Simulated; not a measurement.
# Ti2O4, r2SCAN with spin-orbit coupling: a self-consistent calculation at fixed positions

Program: an electronic-structure code (development build), plane waves with its own PAW datasets. The cell matches entry 1530151 of the Crystallography Open Database, at 1.000 times its volume per atom.

## Input

Lengths are in Å, energies in eV and positions fractional. Keys for the starting density, mixing and convergence are left out.

```yaml
crystal:
  lattice:
    - [-1.89, 1.89, 4.755]
    - [1.89, -1.89, 4.755]
    - [1.89, 1.89, -4.755]
  atoms:
    - { symbol: Ti, position: [0.0, 0.0, 0.0], spin: 1, spin_axis: [0.34649, 0.34649, -0.87172] }
    - { symbol: Ti, position: [0.75, 0.25, 0.5], spin: 1, spin_axis: [0.34649, 0.34649, -0.87172] }
    - { symbol: O, position: [0.1775, 0.1775, 0.0] }
    - { symbol: O, position: [0.9275, 0.4275, 0.5] }
    - { symbol: O, position: [0.5725, 0.0725, 0.5] }
    - { symbol: O, position: [0.8225, 0.8225, 0.0] }
kpoints:
  mp_grid: { grid: [5, 5, 7], shift: [0.5, 0.5, 0.5] }
magnetization:
  noncollinear: true
  spin_orbit: true
scf:
  occupations: { method: fermi_dirac }
hamiltonian:
  pseudopotentials: { kind: paw_fr }
  xc: r2scan
basis:
  ecutwfc: 500
```

## Result

- Free energy: -7286.3341 eV per cell, -1214.3890 eV per atom (its zero depends on the PAW datasets)
- Energy extrapolated to zero smearing: -7286.3341 eV per cell
- Valence electrons: 48
- k-points at the start of the run: 54
- Spin: spinor wavefunctions, with every site's spin moment under 0.01 μB

Electrons near each atom are the smooth valence density's integral over a sphere (radii in Å: Ti 1.40, O 0.95). The spheres may overlap, only waves up to 11 Å⁻¹ are summed, and the values aren't ionic charges.

| Atom | Electrons |
|---|---|
| Ti 1 | 13.00 |
| Ti 2 | 13.00 |
| O 3 | 5.94 |
| O 4 | 5.94 |
| O 5 | 5.94 |
| O 6 | 5.94 |

Long-wave Fourier components of the smooth valence density, as its integral over the cell times exp(-iG·r), in electrons:

| h k l | d, Å | Re | Im |
|---|---|---|---|
| 1 0 -1 | 3.513 | 12.3 | -12.3 |
| 0 1 0 | 3.513 | 12.3 | -12.3 |
| 0 1 -1 | 3.513 | 12.3 | 12.3 |
| 1 0 0 | 3.513 | 12.3 | 12.3 |
| 2 1 -2 | 2.429 | -1.66 | -1.66 |
| 1 2 -2 | 2.429 | -1.66 | 1.66 |
| 1 2 -1 | 2.429 | -1.66 | -1.66 |
| 2 1 -1 | 2.429 | -1.66 | 1.66 |
| 2 2 -2 | 2.377 | 7.75 | 0.00 |
| 2 0 -1 | 2.330 | 2.41 | 0.00 |
| 0 2 -1 | 2.330 | 2.41 | 0.00 |
| 1 1 0 | 2.330 | 2.41 | 0.00 |
| 1 1 -2 | 2.330 | 2.41 | 0.00 |
| 1 -1 1 | 1.890 | 20.6 | 0.00 |

This state isn't known to be the ground state.
